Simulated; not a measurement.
# ScCo3Tl2, r2SCAN: a self-consistent calculation at fixed positions

Program: an electronic-structure code (development build), plane waves with its own PAW datasets. The cell is a known structure type with other elements put in, at an estimated volume. It was generated, and needn't be a real material.

## Input

Lengths are in Å, energies in eV and positions fractional. Keys for the starting density, mixing and convergence are left out.

```yaml
crystal:
  lattice:
    - [5.887154, 0.0, 0.0]
    - [-2.943577, 5.098427, 0.0]
    - [0.0, 0.0, 3.584794]
  atoms:
    - { symbol: Sc, position: [0.0, 0.0, 0.0] }
    - { symbol: Co, position: [0.5, 0.0, 0.5] }
    - { symbol: Co, position: [0.5, 0.5, 0.5] }
    - { symbol: Co, position: [0.0, 0.5, 0.5] }
    - { symbol: Tl, position: [0.3333, 0.6667, 0.0] }
    - { symbol: Tl, position: [0.6666, 0.3333, 0.0] }
kpoints:
  mp_grid: { grid: [4, 4, 5], shift: [0.0, 0.0, 0.0] }
magnetization:
  spin_polarized: false
scf:
  occupations: { method: fermi_dirac, width: 0.042 }
  lower_state_search: "off"
hamiltonian:
  pseudopotentials: { kind: paw }
  xc: r2scan
basis:
  ecutwfc: 500
```

## Result

- Free energy: -40447.4631 eV per cell, -6741.2438 eV per atom (its zero depends on the PAW datasets)
- Energy extrapolated to zero smearing: -40447.4556 eV per cell
- Valence electrons: 88
- k-points at the start of the run: 21
- Spin: not polarised

Electrons near each atom are the smooth valence density's integral over a sphere (radii in Å: Sc 1.40, Co 1.39, Tl 1.40). The spheres may overlap, only waves up to 11 Å⁻¹ are summed, and the values aren't ionic charges.

| Atom | Electrons |
|---|---|
| Sc 1 | 9.08 |
| Co 2 | 16.77 |
| Co 3 | 16.77 |
| Co 4 | 16.77 |
| Tl 5 | 11.82 |
| Tl 6 | 11.82 |

Long-wave Fourier components of the smooth valence density, as its integral over the cell times exp(-iG·r), in electrons:

| h k l | d, Å | Re | Im |
|---|---|---|---|
| 0 1 0 | 5.098 | -16.8 | 0.00 |
| 1 0 0 | 5.098 | -16.8 | 0.00 |
| 1 -1 0 | 5.098 | -16.8 | 0.00 |
| 0 0 1 | 3.585 | -17.8 | 0.00 |
| 1 1 0 | 2.944 | 7.06 | 0.00 |
| 1 -2 0 | 2.944 | 7.06 | 0.00 |
| 2 -1 0 | 2.944 | 7.06 | 0.01 |
| 0 1 1 | 2.933 | 11.8 | 0.00 |
| 0 1 -1 | 2.933 | 11.8 | 0.00 |
| 1 0 1 | 2.933 | 11.8 | 0.00 |
| 1 0 -1 | 2.933 | 11.8 | 0.00 |
| 1 -1 1 | 2.933 | 11.8 | 0.00 |
| 1 -1 -1 | 2.933 | 11.8 | 0.00 |
| 0 2 0 | 2.549 | 34.1 | 0.00 |

This state isn't known to be the ground state.
